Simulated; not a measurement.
# In2S4Hg2, a composed functional: a self-consistent calculation at fixed positions

Program: an electronic-structure code (development build), plane waves with its own PAW datasets. The cell is a known structure type with other elements put in, at an estimated volume, with no exact symmetry. It was generated, and needn't be a real material.

## Input

Lengths are in Å, energies in eV and positions fractional. Keys for the starting density, mixing and convergence are left out.

```yaml
crystal:
  lattice:
    - [-3.81035957, 3.81557261, 3.24558674]
    - [3.80144326, -3.81858819, 3.23862285]
    - [3.81505388, 3.82328249, -3.24914476]
  atoms:
    - { symbol: In, position: [0.749402, 0.252076, 0.492117] }
    - { symbol: In, position: [0.243276, 0.743887, 0.503479] }
    - { symbol: S, position: [0.677429, 0.182253, 0.852183] }
    - { symbol: S, position: [0.177113, 0.319871, 0.504644] }
    - { symbol: S, position: [0.330614, 0.838801, 0.163924] }
    - { symbol: S, position: [0.820346, 0.669587, 0.484176] }
    - { symbol: Hg, position: [0.250261, 0.244836, 0.992362] }
    - { symbol: Hg, position: [0.742518, 0.750861, 0.999982] }
kpoints:
  mp_grid: { grid: [4, 4, 4], shift: [0.5, 0.0, 0.5] }
magnetization:
  spin_polarized: false
scf:
  occupations: { method: fermi_dirac }
  lower_state_search: "off"
hamiltonian:
  pseudopotentials: { kind: paw }
  xc:
    exchange: { pbe: { weight: 1.0, kappa: 1.072, mu: 0.1143 } }
    correlation: lyp
basis:
  ecutwfc: 420
```

## Result

- Free energy: -41787.1045 eV per cell, -5223.3881 eV per atom (its zero depends on the PAW datasets)
- Energy extrapolated to zero smearing: -41787.0395 eV per cell
- Valence electrons: 90
- k-points at the start of the run: 32
- Spin: not polarised

Electrons near each atom are the smooth valence density's integral over a sphere (radii in Å: In 1.40, S 1.32, Hg 1.40). The spheres may overlap, only waves up to 11 Å⁻¹ are summed, and the values aren't ionic charges.

| Atom | Electrons |
|---|---|
| In 1 | 11.60 |
| In 2 | 11.56 |
| S 3 | 5.20 |
| S 4 | 5.22 |
| S 5 | 5.27 |
| S 6 | 5.26 |
| Hg 7 | 18.40 |
| Hg 8 | 18.41 |

Long-wave Fourier components of the smooth valence density, as its integral over the cell times exp(-iG·r), in electrons:

| h k l | d, Å | Re | Im |
|---|---|---|---|
| 0 0 1 | 5.397 | 8.80 | -0.07 |
| 1 -1 0 | 5.390 | 9.18 | -0.43 |
| 0 1 -1 | 4.946 | 0.45 | 0.06 |
| 1 0 -1 | 4.944 | -2.83 | 0.21 |
| 1 0 0 | 4.941 | -0.66 | 0.13 |
| 0 1 0 | 4.931 | 0.26 | -0.41 |
| 1 -1 1 | 3.819 | 38.6 | 1.43 |
| 1 -1 -1 | 3.808 | 39.4 | -0.62 |
| 1 1 -1 | 3.242 | -30.5 | -0.88 |
| 0 1 -2 | 3.025 | -9.35 | -0.07 |
| 1 0 -2 | 3.022 | 7.77 | 0.27 |
| 2 -1 0 | 3.020 | 5.81 | -0.11 |
| 1 0 1 | 3.020 | -7.09 | 0.32 |
| 1 -2 1 | 3.019 | 7.61 | 0.03 |

This state isn't known to be the ground state.
